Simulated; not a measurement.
# Cr5Er, r2SCAN: a self-consistent calculation at fixed positions

Program: an electronic-structure code (development build), plane waves with its own PAW datasets. The cell is a known structure type with other elements put in, then strained and with its atoms displaced. It was generated, and needn't be a real material.

## Input

Lengths are in Å, energies in eV and positions fractional. Keys for the starting density, mixing and convergence are left out.

```yaml
crystal:
  lattice:
    - [4.944312, -0.086454, 0.062257]
    - [-2.547028, 4.430928, -0.014613]
    - [0.050246, 0.015391, 4.13005]
  atoms:
    - { symbol: Cr, position: [0.327332, 0.662865, 0.004447] }
    - { symbol: Cr, position: [0.694182, 0.349843, 0.018601] }
    - { symbol: Er, position: [0.954873, 0.002808, 0.02018] }
    - { symbol: Cr, position: [0.513055, 0.995599, 0.511639] }
    - { symbol: Cr, position: [0.531052, 0.49267, 0.505025] }
    - { symbol: Cr, position: [0.004327, 0.480759, 0.510559] }
kpoints:
  mp_grid: { grid: [4, 4, 4], shift: [0.5, 0.5, 0.0] }
magnetization:
  spin_polarized: false
scf:
  occupations: { method: fermi_dirac }
  lower_state_search: standard
hamiltonian:
  pseudopotentials: { kind: paw }
  xc: r2scan
basis:
  ecutwfc: 500
```

## Result

- Free energy: -29005.7153 eV per cell, -4834.2859 eV per atom (its zero depends on the PAW datasets)
- Energy extrapolated to zero smearing: -29005.4481 eV per cell
- Valence electrons: 92
- k-points at the start of the run: 32
- Spin: not polarised

Electrons near each atom are the smooth valence density's integral over a sphere (radii in Å: Cr 1.40, Er 1.40). The spheres may overlap, only waves up to 11 Å⁻¹ are summed, and the values aren't ionic charges.

| Atom | Electrons |
|---|---|
| Cr 1 | 13.69 |
| Cr 2 | 13.79 |
| Er 3 | 20.15 |
| Cr 4 | 13.72 |
| Cr 5 | 13.73 |
| Cr 6 | 13.90 |

Long-wave Fourier components of the smooth valence density, as its integral over the cell times exp(-iG·r), in electrons:

| h k l | d, Å | Re | Im |
|---|---|---|---|
| 0 1 0 | 4.386 | -6.37 | -1.40 |
| 1 -1 0 | 4.370 | -6.97 | 5.80 |
| 1 0 0 | 4.242 | -3.45 | 8.34 |
| 0 0 1 | 4.129 | 5.92 | -1.89 |
| 1 -1 1 | 3.029 | 13.0 | 2.45 |
| 0 1 1 | 3.019 | 12.8 | 0.24 |
| 1 0 1 | 2.997 | 16.6 | 0.52 |
| 0 1 -1 | 2.994 | 14.0 | 2.79 |
| 1 -1 -1 | 2.975 | 13.4 | 6.43 |
| 1 0 -1 | 2.922 | 13.9 | 3.68 |
| 1 -2 0 | 2.555 | 20.7 | 5.54 |
| 1 1 0 | 2.479 | 19.9 | 0.06 |
| 2 -1 0 | 2.470 | 19.0 | 8.63 |
| 0 2 0 | 2.193 | 27.1 | 2.83 |

This state isn't known to be the ground state.
